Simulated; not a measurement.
# Mg4Ti4O12, PBE +U: a self-consistent calculation at fixed positions

Program: an electronic-structure code (development build), plane waves with its own PAW datasets. The cell matches entry 9011261 of the Crystallography Open Database, at 1.017 times its volume per atom.

## Input

Lengths are in Å, energies in eV and positions fractional. Keys for the starting density, mixing and convergence are left out.

```yaml
crystal:
  lattice:
    - [5.08353951, 2.93498432, 9.31886033]
    - [-2.54176976, 1.46749216, 4.65943016]
    - [0.0, -2.93498432, 4.65943016]
  atoms:
    - { symbol: Mg, position: [0.17785, 0.3557, 0.3557] }
    - { symbol: Mg, position: [0.67785, 0.3557, 0.3557] }
    - { symbol: Mg, position: [0.32215, 0.6443, 0.6443] }
    - { symbol: Mg, position: [0.82215, 0.6443, 0.6443] }
    - { symbol: Ti, position: [0.07255, 0.1451, 0.1451] }
    - { symbol: Ti, position: [0.57255, 0.1451, 0.1451] }
    - { symbol: Ti, position: [0.42745, 0.8549, 0.8549] }
    - { symbol: Ti, position: [0.92745, 0.8549, 0.8549] }
    - { symbol: O, position: [0.28113, 0.9519, 0.22489] }
    - { symbol: O, position: [0.78113, 0.9519, 0.22489] }
    - { symbol: O, position: [0.112445, 0.56226, 0.9519] }
    - { symbol: O, position: [0.612445, 0.56226, 0.9519] }
    - { symbol: O, position: [0.47595, 0.22489, 0.56226] }
    - { symbol: O, position: [0.97595, 0.22489, 0.56226] }
    - { symbol: O, position: [0.21887, 0.0481, 0.77511] }
    - { symbol: O, position: [0.71887, 0.0481, 0.77511] }
    - { symbol: O, position: [0.387555, 0.43774, 0.0481] }
    - { symbol: O, position: [0.887555, 0.43774, 0.0481] }
    - { symbol: O, position: [0.02405, 0.77511, 0.43774] }
    - { symbol: O, position: [0.52405, 0.77511, 0.43774] }
kpoints:
  mp_grid: { grid: [2, 4, 4], shift: [0.5, 0.5, 0.5] }
magnetization:
  spin_polarized: true
scf:
  occupations: { method: fermi_dirac }
hamiltonian:
  pseudopotentials: { kind: paw }
  xc: pbe
  hubbard:
    projectors: all-electron-ortho-atomic
    sites: [{ species: Ti, l: d, u_eff: 2.52 }]
basis:
  ecutwfc: 420
```

## Result

- Free energy: -24523.8498 eV per cell, -1226.1925 eV per atom (its zero depends on the PAW datasets)
- Energy extrapolated to zero smearing: -24523.8498 eV per cell
- Valence electrons: 160
- k-points at the start of the run: 16
- Spin: collinear, with every site's spin moment under 0.01 μB

Electrons near each atom are the smooth valence density's integral over a sphere (radii in Å: Mg 1.40, Ti 1.40, O 0.95). The spheres may overlap, only waves up to 11 Å⁻¹ are summed, and the values aren't ionic charges.

| Atom | Electrons |
|---|---|
| Mg 1 | 9.53 |
| Mg 2 | 9.53 |
| Mg 3 | 9.53 |
| Mg 4 | 9.53 |
| Ti 5 | 11.95 |
| Ti 6 | 11.95 |
| Ti 7 | 11.95 |
| Ti 8 | 11.95 |
| O 9 | 5.78 |
| O 10 | 5.78 |
| O 11 | 5.78 |
| O 12 | 5.78 |
| O 13 | 5.78 |
| O 14 | 5.78 |
| O 15 | 5.78 |
| O 16 | 5.78 |
| O 17 | 5.78 |
| O 18 | 5.78 |
| O 19 | 5.78 |
| O 20 | 5.78 |

Long-wave Fourier components of the smooth valence density, as its integral over the cell times exp(-iG·r), in electrons:

| h k l | d, Å | Re | Im |
|---|---|---|---|
| 2 1 1 | 4.659 | -8.12 | 0.00 |
| 0 0 1 | 4.199 | 5.68 | 0.00 |
| 0 1 0 | 4.199 | 5.68 | 0.00 |
| 2 0 0 | 4.199 | 5.68 | 0.00 |
| 2 1 0 | 3.725 | -22.1 | 0.00 |
| 2 0 1 | 3.725 | -22.1 | 0.00 |
| 0 1 1 | 3.725 | -22.1 | 0.00 |
| 2 1 2 | 2.737 | -42.2 | 0.00 |
| 4 1 1 | 2.737 | -42.2 | 0.00 |
| 2 2 1 | 2.737 | -42.2 | 0.00 |
| 0 1 -1 | 2.542 | 28.0 | 0.00 |
| 2 0 -1 | 2.542 | 28.0 | 0.00 |
| 2 -1 0 | 2.542 | 28.0 | 0.00 |
| 4 2 1 | 2.360 | -1.21 | 0.00 |

This state isn't known to be the ground state.
